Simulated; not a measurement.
# Cs2Br6Fe2, PBE +U: a self-consistent calculation at fixed positions

Program: an electronic-structure code (development build), plane waves with its own PAW datasets. The cell is a known structure type with other elements put in, at an estimated volume. It was generated, and needn't be a real material.

## Input

Lengths are in Å, energies in eV and positions fractional. Keys for the starting density, mixing and convergence are left out.

```yaml
crystal:
  lattice:
    - [3.754259, 6.502567, 0.0]
    - [-3.754259, 6.502567, 0.0]
    - [0.0, 0.0, 6.258825]
  atoms:
    - { symbol: Cs, position: [0.3333, 0.3334, 0.75] }
    - { symbol: Cs, position: [0.6666, 0.6667, 0.25] }
    - { symbol: Br, position: [0.15754, 0.15754, 0.25] }
    - { symbol: Br, position: [0.84246, 0.31508, 0.75] }
    - { symbol: Br, position: [0.68492, 0.15754, 0.25] }
    - { symbol: Br, position: [0.84246, 0.84246, 0.75] }
    - { symbol: Br, position: [0.15754, 0.68492, 0.25] }
    - { symbol: Br, position: [0.31508, 0.84246, 0.75] }
    - { symbol: Fe, position: [0.0, 0.0, 0.0] }
    - { symbol: Fe, position: [0.0, 0.0, 0.5] }
kpoints:
  mp_grid: { grid: [3, 3, 3], shift: [0.0, 0.0, 0.0] }
magnetization:
  spin_polarized: false
scf:
  occupations: { method: fermi_dirac, width: 0.1179 }
  lower_state_search: "off"
hamiltonian:
  pseudopotentials: { kind: paw }
  xc: pbe
  hubbard:
    projectors: all-electron-ortho-atomic
    sites: [{ species: Fe, l: d, u: 5.41, j: 0.62 }]
basis:
  ecutwfc: 420
```

## Result

- Free energy: -37005.8764 eV per cell, -3700.5876 eV per atom (its zero depends on the PAW datasets)
- Energy extrapolated to zero smearing: -37005.8764 eV per cell
- Valence electrons: 92
- k-points at the start of the run: 8
- Spin: not polarised

Electrons near each atom are the smooth valence density's integral over a sphere (radii in Å: Cs 1.40, Br 1.40, Fe 1.40). The spheres may overlap, only waves up to 11 Å⁻¹ are summed, and the values aren't ionic charges.

| Atom | Electrons |
|---|---|
| Cs 1 | 6.68 |
| Cs 2 | 6.68 |
| Br 3 | 6.11 |
| Br 4 | 6.11 |
| Br 5 | 6.11 |
| Br 6 | 6.11 |
| Br 7 | 6.11 |
| Br 8 | 6.11 |
| Fe 9 | 15.29 |
| Fe 10 | 15.29 |

Eigenvalues of the Hubbard occupation matrices (for one spin):

- Fe 9 3d: 0.18 0.18 0.99 0.99 0.99
- Fe 10 3d: 0.18 0.18 0.99 0.99 0.99

Long-wave Fourier components of the smooth valence density, as its integral over the cell times exp(-iG·r), in electrons:

| h k l | d, Å | Re | Im |
|---|---|---|---|
| 0 1 0 | 6.503 | 30.7 | 0.00 |
| 1 0 0 | 6.503 | 30.7 | 0.00 |
| 1 1 0 | 6.503 | 30.7 | 0.00 |
| 0 1 1 | 4.509 | 1.97 | 0.00 |
| 0 1 -1 | 4.509 | -1.97 | 0.00 |
| 1 0 1 | 4.509 | 1.97 | 0.00 |
| 1 0 -1 | 4.509 | -1.97 | 0.00 |
| 1 1 1 | 4.509 | -1.97 | 0.00 |
| 1 1 -1 | 4.509 | 1.97 | 0.00 |
| 1 -1 0 | 3.754 | 25.9 | 0.01 |
| 1 2 0 | 3.754 | 25.9 | 0.00 |
| 2 1 0 | 3.754 | 25.9 | 0.00 |
| 0 2 0 | 3.251 | 10.5 | 0.00 |
| 2 0 0 | 3.251 | 10.5 | 0.00 |

This state isn't known to be the ground state.
